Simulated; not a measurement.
# Ge2CaZn2Rb3Cl3, r2SCAN: a self-consistent calculation at fixed positions

Program: an electronic-structure code (development build), plane waves with its own PAW datasets. The cell is a stack of two films. It was generated, and needn't be a real material.

## Input

Lengths are in Å, energies in eV and positions fractional. Keys for the starting density, mixing and convergence are left out.

```yaml
crystal:
  lattice:
    - [4.23368, 0.107323, 0.06227]
    - [2.236102, 5.098978, 0.060614]
    - [0.208556, 0.088848, 15.142023]
  atoms:
    - { symbol: Ge, position: [0.500476, 0.36041, 0.256271] }
    - { symbol: Ge, position: [0.857328, 0.707064, 0.044495] }
    - { symbol: Ca, position: [0.25514, 0.074632, 0.162125] }
    - { symbol: Zn, position: [0.514342, 0.416019, 0.06405] }
    - { symbol: Zn, position: [0.921055, 0.621704, 0.211717] }
    - { symbol: Rb, position: [0.28405, 0.741752, 0.371627] }
    - { symbol: Rb, position: [0.634439, 0.164897, 0.581097] }
    - { symbol: Rb, position: [0.90083, 0.448191, 0.825565] }
    - { symbol: Cl, position: [0.93212, 0.467374, 0.48518] }
    - { symbol: Cl, position: [0.283666, 0.765661, 0.712906] }
    - { symbol: Cl, position: [0.638826, 0.182548, 0.920766] }
kpoints:
  mp_grid: { grid: [5, 4, 2], shift: [0.0, 0.5, 0.0] }
magnetization:
  spin_polarized: false
scf:
  occupations: { method: fermi_dirac }
  lower_state_search: "off"
hamiltonian:
  pseudopotentials: { kind: paw }
  xc: r2scan
basis:
  ecutwfc: 500
```

## Result

- Free energy: -30171.7078 eV per cell, -2742.8825 eV per atom (its zero depends on the PAW datasets)
- Energy extrapolated to zero smearing: -30171.6682 eV per cell
- Valence electrons: 110
- k-points at the start of the run: 20
- Spin: not polarised

Electrons near each atom are the smooth valence density's integral over a sphere (radii in Å: Ge 1.40, Ca 1.40, Zn 1.40, Rb 1.40, Cl 1.28). The spheres may overlap, only waves up to 11 Å⁻¹ are summed, and the values aren't ionic charges.

| Atom | Electrons |
|---|---|
| Ge 1 | 12.99 |
| Ge 2 | 12.80 |
| Ca 3 | 8.50 |
| Zn 4 | 11.19 |
| Zn 5 | 11.36 |
| Rb 6 | 7.60 |
| Rb 7 | 7.47 |
| Rb 8 | 7.54 |
| Cl 9 | 6.27 |
| Cl 10 | 6.21 |
| Cl 11 | 6.27 |

Long-wave Fourier components of the smooth valence density, as its integral over the cell times exp(-iG·r), in electrons:

| h k l | d, Å | Re | Im |
|---|---|---|---|
| 0 0 1 | 15.137 | 19.5 | -26.8 |
| 0 0 2 | 7.568 | -5.00 | -16.0 |
| 0 0 3 | 5.046 | -4.68 | 1.51 |
| 0 1 0 | 5.040 | -26.5 | -0.88 |
| 0 1 1 | 4.798 | -5.37 | 13.5 |
| 0 1 -1 | 4.767 | -8.93 | -10.6 |
| 0 1 2 | 4.216 | 4.00 | -1.79 |
| 0 1 -2 | 4.175 | 1.56 | 2.04 |
| 1 1 0 | 3.969 | -0.21 | 13.4 |
| 1 1 1 | 3.868 | 0.67 | 9.87 |
| 1 0 0 | 3.833 | -5.46 | 10.1 |
| 1 1 -1 | 3.811 | -16.5 | 2.07 |
| 0 0 4 | 3.784 | 12.3 | -8.39 |
| 1 0 1 | 3.735 | -4.52 | 15.2 |

This state isn't known to be the ground state.
